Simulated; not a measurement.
# S11NaZr2Ag, r2SCAN: a self-consistent calculation at fixed positions

Program: an electronic-structure code (development build), plane waves with its own PAW datasets. The cell is a known structure type with other elements put in, at an estimated volume, with no exact symmetry. It was generated, and needn't be a real material.

## Input

Lengths are in Å, energies in eV and positions fractional. Keys for the starting density, mixing and convergence are left out.

```yaml
crystal:
  lattice:
    - [9.34319591, -0.0062262, -0.05562585]
    - [-0.79073581, 6.6932315, 0.0815313]
    - [-2.60115244, -2.15621514, 6.09671711]
  atoms:
    - { symbol: S, position: [0.34952, 0.736671, 0.609672] }
    - { symbol: S, position: [0.652499, 0.269076, 0.401714] }
    - { symbol: S, position: [0.012518, 0.328467, 0.341291] }
    - { symbol: S, position: [0.994376, 0.674981, 0.664591] }
    - { symbol: Na, position: [0.997755, 0.990879, 0.001847] }
    - { symbol: S, position: [0.502256, 0.502521, 0.991785] }
    - { symbol: S, position: [0.320015, 0.222504, 0.527281] }
    - { symbol: S, position: [0.68311, 0.786467, 0.469203] }
    - { symbol: Zr, position: [0.233143, 0.513991, 0.744988] }
    - { symbol: Zr, position: [0.762137, 0.5103, 0.270197] }
    - { symbol: S, position: [0.114406, 0.254745, 0.84967] }
    - { symbol: S, position: [0.887684, 0.719999, 0.149727] }
    - { symbol: S, position: [0.721326, 0.204679, 0.941118] }
    - { symbol: S, position: [0.294032, 0.801546, 0.066045] }
    - { symbol: Ag, position: [0.505181, 0.995913, 0.495851] }
kpoints:
  mp_grid: { grid: [2, 3, 3], shift: [0.5, 0.5, 0.5] }
magnetization:
  spin_polarized: false
scf:
  occupations: { method: fermi_dirac, width: 0.0344 }
  lower_state_search: "off"
hamiltonian:
  pseudopotentials: { kind: paw }
  xc: r2scan
basis:
  ecutwfc: 500
```

## Result

- Free energy: -27445.6308 eV per cell, -1829.7087 eV per atom (its zero depends on the PAW datasets)
- Energy extrapolated to zero smearing: -27445.5976 eV per cell
- Valence electrons: 118
- k-points at the start of the run: 9
- Spin: not polarised

Electrons near each atom are the smooth valence density's integral over a sphere (radii in Å: S 1.32, Na 1.40, Zr 1.40, Ag 1.40). The spheres may overlap, only waves up to 11 Å⁻¹ are summed, and the values aren't ionic charges.

| Atom | Electrons |
|---|---|
| S 1 | 5.17 |
| S 2 | 5.16 |
| S 3 | 5.10 |
| S 4 | 5.19 |
| Na 5 | 8.35 |
| S 6 | 5.17 |
| S 7 | 5.07 |
| S 8 | 5.23 |
| Zr 9 | 10.41 |
| Zr 10 | 10.47 |
| S 11 | 5.14 |
| S 12 | 5.25 |
| S 13 | 5.02 |
| S 14 | 5.13 |
| Ag 15 | 18.07 |

Long-wave Fourier components of the smooth valence density, as its integral over the cell times exp(-iG·r), in electrons:

| h k l | d, Å | Re | Im |
|---|---|---|---|
| 1 0 0 | 8.400 | -6.99 | 0.71 |
| 1 0 -1 | 6.397 | -1.45 | -1.84 |
| 0 1 0 | 6.333 | -1.25 | 2.38 |
| 0 0 1 | 6.106 | -13.1 | -0.13 |
| 1 -1 0 | 5.760 | -13.3 | 0.35 |
| 0 1 -1 | 5.344 | -8.17 | 0.48 |
| 1 1 -1 | 4.903 | 53.8 | -2.16 |
| 1 1 0 | 4.561 | -9.24 | -0.05 |
| 2 0 -1 | 4.455 | -9.81 | 1.99 |
| 2 0 0 | 4.200 | 4.92 | -0.88 |
| 1 -1 1 | 4.196 | 4.50 | -1.23 |
| 1 -1 -1 | 4.183 | 39.3 | 0.19 |
| 1 0 1 | 4.168 | 44.7 | -0.58 |
| 2 -1 0 | 3.962 | 39.5 | -0.56 |

This state isn't known to be the ground state.
